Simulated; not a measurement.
# Se2PbKS, BLYP: a self-consistent calculation at fixed positions

Program: an electronic-structure code (development build), plane waves with its own PAW datasets. The cell is a crystal's, with a point defect. It was generated, and needn't be a real material.

## Input

Lengths are in Å, energies in eV and positions fractional. Keys for the starting density, mixing and convergence are left out.

```yaml
crystal:
  lattice:
    - [0.011489, 4.230094, -0.005399]
    - [3.64887, -2.105096, 0.006895]
    - [-1.220132, 2.122234, -8.128263]
  atoms:
    - { symbol: Se, position: [0.763084, 0.726397, 0.188473] }
    - { symbol: Se, position: [0.224291, 0.288141, 0.812498] }
    - { symbol: Pb, position: [0.492727, 5.8e-05, 0.999366] }
    - { symbol: K, position: [0.986479, 0.504925, 0.496918] }
    - { symbol: S, position: [0.158291, 0.338547, 0.134591] }
kpoints:
  mp_grid: { grid: [5, 5, 3], shift: [0.5, 0.5, 0.0] }
magnetization:
  spin_polarized: false
scf:
  occupations: { method: fermi_dirac, width: 0.0254 }
  lower_state_search: "off"
hamiltonian:
  pseudopotentials: { kind: paw }
  xc: blyp
basis:
  ecutwfc: 420
```

## Result

- Free energy: -25342.7073 eV per cell, -5068.5415 eV per atom (its zero depends on the PAW datasets)
- Energy extrapolated to zero smearing: -25342.7029 eV per cell
- Valence electrons: 61
- k-points at the start of the run: 38
- Spin: not polarised

Electrons near each atom are the smooth valence density's integral over a sphere (radii in Å: Se 1.40, Pb 1.40, K 1.40, S 1.32). The spheres may overlap, only waves up to 11 Å⁻¹ are summed, and the values aren't ionic charges.

| Atom | Electrons |
|---|---|
| Se 1 | 15.25 |
| Se 2 | 15.07 |
| Pb 3 | 12.18 |
| K 4 | 7.84 |
| S 5 | 5.68 |

Long-wave Fourier components of the smooth valence density, as its integral over the cell times exp(-iG·r), in electrons:

| h k l | d, Å | Re | Im |
|---|---|---|---|
| 0 0 1 | 8.124 | 19.6 | -4.03 |
| 0 0 2 | 4.062 | -2.97 | -3.30 |
| 1 0 0 | 3.628 | 1.86 | -2.75 |
| 1 -1 1 | 3.614 | 2.05 | 1.56 |
| 0 1 0 | 3.613 | -3.55 | -2.61 |
| 1 0 1 | 3.515 | 7.87 | -3.38 |
| 0 1 -1 | 3.503 | -8.16 | -2.49 |
| 1 -1 0 | 3.496 | 9.76 | 3.93 |
| 1 0 -1 | 3.142 | -29.9 | -1.90 |
| 1 -1 2 | 3.137 | -30.7 | -4.36 |
| 0 1 1 | 3.131 | 29.0 | -1.40 |
| 1 0 2 | 2.933 | 8.35 | -0.40 |
| 0 1 -2 | 2.927 | -7.08 | -0.26 |
| 1 -1 -1 | 2.918 | 10.4 | 3.58 |

This state isn't known to be the ground state.
